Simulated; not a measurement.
# Bi2CdSnTe4Se, a composed functional: a self-consistent calculation at fixed positions

Program: an electronic-structure code (development build), plane waves with its own PAW datasets. The cell is a crystal's, with a point defect. It was generated, and needn't be a real material.

## Input

Lengths are in Å, energies in eV and positions fractional. Keys for the starting density, mixing and convergence are left out.

```yaml
crystal:
  lattice:
    - [-4.401395, 4.359933, 3.724901]
    - [4.436972, -4.342608, 3.746209]
    - [4.408795, 4.350008, -3.704677]
  atoms:
    - { symbol: Bi, position: [0.440574, 0.959027, 0.477892] }
    - { symbol: Bi, position: [0.998589, 0.48153, 0.487426] }
    - { symbol: Cd, position: [0.544178, 0.539126, 0.025776] }
    - { symbol: Sn, position: [0.98517, 0.989548, 0.993708] }
    - { symbol: Te, position: [0.419607, 0.421079, 0.370722] }
    - { symbol: Te, position: [0.599302, 0.964455, 0.010806] }
    - { symbol: Te, position: [0.063416, 0.044265, 0.618282] }
    - { symbol: Te, position: [0.936329, 0.591817, 0.981163] }
    - { symbol: Se, position: [0.48776, 0.154847, 0.87415] }
kpoints:
  mp_grid: { grid: [3, 3, 3], shift: [0.0, 0.5, 0.0] }
magnetization:
  spin_polarized: false
scf:
  occupations: { method: fermi_dirac }
  lower_state_search: "off"
hamiltonian:
  pseudopotentials: { kind: paw }
  xc: { exchange: { slater: 0.28, rpbe: 0.72 }, correlation: pbe }
basis:
  ecutwfc: 420
```

## Result

- Free energy: -71909.9471 eV per cell, -7989.9941 eV per atom (its zero depends on the PAW datasets)
- Energy extrapolated to zero smearing: -71909.8516 eV per cell
- Valence electrons: 144
- k-points at the start of the run: 14
- Spin: not polarised

Electrons near each atom are the smooth valence density's integral over a sphere (radii in Å: Bi 1.40, Cd 1.40, Sn 1.40, Te 1.40, Se 1.40). The spheres may overlap, only waves up to 11 Å⁻¹ are summed, and the values aren't ionic charges.

| Atom | Electrons |
|---|---|
| Bi 1 | 12.68 |
| Bi 2 | 12.60 |
| Cd 3 | 18.75 |
| Sn 4 | 12.23 |
| Te 5 | 13.95 |
| Te 6 | 14.36 |
| Te 7 | 14.00 |
| Te 8 | 14.08 |
| Se 9 | 15.50 |

Long-wave Fourier components of the smooth valence density, as its integral over the cell times exp(-iG·r), in electrons:

| h k l | d, Å | Re | Im |
|---|---|---|---|
| 0 0 1 | 6.211 | 22.5 | 5.06 |
| 1 -1 0 | 6.201 | 8.48 | -15.5 |
| 0 1 0 | 5.734 | 5.04 | -4.71 |
| 1 0 0 | 5.684 | -16.4 | 1.81 |
| 1 0 -1 | 5.681 | -15.1 | 17.7 |
| 0 1 -1 | 5.658 | -5.20 | -10.8 |
| 1 -1 -1 | 4.423 | 0.49 | -2.65 |
| 1 -1 1 | 4.355 | 21.8 | -13.5 |
| 1 1 -1 | 3.735 | 0.09 | 16.9 |
| 0 1 1 | 3.505 | 5.89 | 28.5 |
| 1 -2 0 | 3.495 | -4.09 | 11.6 |
| 2 -1 -1 | 3.477 | 4.47 | -23.8 |
| 1 0 1 | 3.476 | -13.7 | 33.7 |
| 1 0 -2 | 3.474 | -5.02 | 34.4 |

This state isn't known to be the ground state.
